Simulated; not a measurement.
# Ag2Al2S4, r2SCAN: a self-consistent calculation at fixed positions

Program: an electronic-structure code (development build), plane waves with its own PAW datasets. The cell is strained, with displaced atoms. It was generated, and needn't be a real material.

## Input

Lengths are in Å, energies in eV and positions fractional. Keys for the starting density, mixing and convergence are left out.

```yaml
crystal:
  lattice:
    - [0.016997, 5.527766, 7.0e-05]
    - [5.530126, 0.016997, 0.075411]
    - [2.705632, 2.772319, -4.881936]
  atoms:
    - { symbol: Ag, position: [0.99608, 0.018485, 0.992851] }
    - { symbol: Ag, position: [0.743712, 0.263922, 0.50175] }
    - { symbol: Al, position: [0.497496, 0.483805, 0.000844] }
    - { symbol: Al, position: [0.244546, 0.752406, 0.492041] }
    - { symbol: S, position: [0.379548, 0.408082, 0.755897] }
    - { symbol: S, position: [0.558383, 0.12903, 0.259255] }
    - { symbol: S, position: [0.897476, 0.820348, 0.724784] }
    - { symbol: S, position: [0.191917, 0.612756, 0.252768] }
kpoints:
  mp_grid: { grid: [4, 4, 4], shift: [0.5, 0.0, 0.0] }
magnetization:
  spin_polarized: false
scf:
  occupations: { method: fermi_dirac }
  lower_state_search: "off"
hamiltonian:
  pseudopotentials: { kind: paw }
  xc: r2scan
basis:
  ecutwfc: 500
```

## Result

- Free energy: -19917.5564 eV per cell, -2489.6946 eV per atom (its zero depends on the PAW datasets)
- Energy extrapolated to zero smearing: -19917.5564 eV per cell
- Valence electrons: 68
- k-points at the start of the run: 32
- Spin: not polarised

Electrons near each atom are the smooth valence density's integral over a sphere (radii in Å: Ag 1.40, Al 1.40, S 1.32). The spheres may overlap, only waves up to 11 Å⁻¹ are summed, and the values aren't ionic charges.

| Atom | Electrons |
|---|---|
| Ag 1 | 18.09 |
| Ag 2 | 18.18 |
| Al 3 | 3.07 |
| Al 4 | 3.19 |
| S 5 | 5.74 |
| S 6 | 5.71 |
| S 7 | 5.68 |
| S 8 | 5.72 |

Long-wave Fourier components of the smooth valence density, as the integral over the cell of the density times exp(-iG·r), in electrons:

| h k l | d, Å | Re | Im |
|---|---|---|---|
| 0 0 1 | 4.918 | -0.89 | 0.77 |
| 0 1 0 | 4.877 | 10.9 | -15.2 |
| 1 0 1 | 4.819 | 12.2 | -11.1 |
| 1 0 0 | 4.819 | 11.7 | 11.9 |
| 0 1 1 | 4.764 | 13.6 | 11.0 |
| 1 1 1 | 3.921 | -0.05 | -0.17 |
| 1 -1 0 | 3.897 | 0.29 | -0.89 |
| 1 1 0 | 3.095 | 26.9 | 9.13 |
| 1 -1 1 | 3.084 | 27.4 | 14.4 |
| 1 1 2 | 3.037 | 26.7 | -11.0 |
| 1 -1 -1 | 3.026 | 25.2 | -6.62 |
| 0 1 -1 | 2.855 | 13.4 | 10.3 |
| 1 0 2 | 2.820 | 13.4 | 13.9 |
| 1 0 -1 | 2.820 | 13.3 | -13.9 |

This state isn't known to be the ground state.
